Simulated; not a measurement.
# K2Cu2O4, r2SCAN: a self-consistent calculation at fixed positions

Program: an electronic-structure code (development build), plane waves with its own PAW datasets. The cell matches entry 1527505 of the Crystallography Open Database, at 1.034 times its volume per atom.

## Input

Lengths are in Å, energies in eV and positions fractional. Keys for the starting density, mixing and convergence are left out.

```yaml
crystal:
  lattice:
    - [2.20916044, 5.93996229, 0.0]
    - [2.20916044, -5.93996229, 0.0]
    - [0.0, 0.0, -5.47993116]
  atoms:
    - { symbol: K, position: [0.3, 0.7, 0.75] }
    - { symbol: K, position: [0.7, 0.3, 0.25] }
    - { symbol: Cu, position: [0.0, 0.0, 0.75] }
    - { symbol: Cu, position: [0.0, 0.0, 0.25] }
    - { symbol: O, position: [0.106, 0.894, 0.0] }
    - { symbol: O, position: [0.894, 0.106, 0.5] }
    - { symbol: O, position: [0.894, 0.106, 0.0] }
    - { symbol: O, position: [0.106, 0.894, 0.5] }
kpoints:
  mp_grid: { grid: [4, 4, 4], shift: [0.0, 0.0, 0.0] }
magnetization:
  spin_polarized: true
scf:
  occupations: { method: fermi_dirac }
hamiltonian:
  pseudopotentials: { kind: paw }
  xc: r2scan
basis:
  ecutwfc: 500
```

## Result

- Free energy: -18620.4974 eV per cell, -2327.5622 eV per atom (its zero depends on the PAW datasets)
- Energy extrapolated to zero smearing: -18620.4960 eV per cell
- Valence electrons: 80
- k-points at the start of the run: 21
- Spin: collinear, with every site's spin moment under 0.01 μB

Electrons near each atom are the smooth valence density's integral over a sphere (radii in Å: K 1.40, Cu 1.40, O 0.95). The spheres may overlap, only waves up to 11 Å⁻¹ are summed, and the values aren't ionic charges.

| Atom | Electrons |
|---|---|
| K 1 | 7.87 |
| K 2 | 7.87 |
| Cu 3 | 19.62 |
| Cu 4 | 19.62 |
| O 5 | 5.63 |
| O 6 | 5.63 |
| O 7 | 5.63 |
| O 8 | 5.63 |

Long-wave Fourier components of the smooth valence density, as its integral over the cell times exp(-iG·r), in electrons:

| h k l | d, Å | Re | Im |
|---|---|---|---|
| 1 -1 0 | 5.940 | 28.1 | 0.00 |
| 0 1 0 | 4.141 | 44.8 | 0.00 |
| 1 0 0 | 4.141 | 44.8 | 0.00 |
| 1 -1 1 | 4.028 | -7.39 | 0.00 |
| 1 -1 -1 | 4.028 | 7.39 | 0.00 |
| 0 1 1 | 3.304 | -10.5 | 0.00 |
| 0 1 -1 | 3.304 | 10.5 | 0.00 |
| 1 0 1 | 3.304 | 10.5 | 0.00 |
| 1 0 -1 | 3.304 | -10.5 | 0.00 |
| 2 -2 0 | 2.970 | 15.6 | 0.00 |
| 1 -2 0 | 2.949 | 29.1 | 0.00 |
| 2 -1 0 | 2.949 | 29.1 | 0.00 |
| 0 0 2 | 2.740 | -19.8 | 0.00 |
| 2 -2 1 | 2.611 | 8.39 | 0.00 |

This state isn't known to be the ground state.
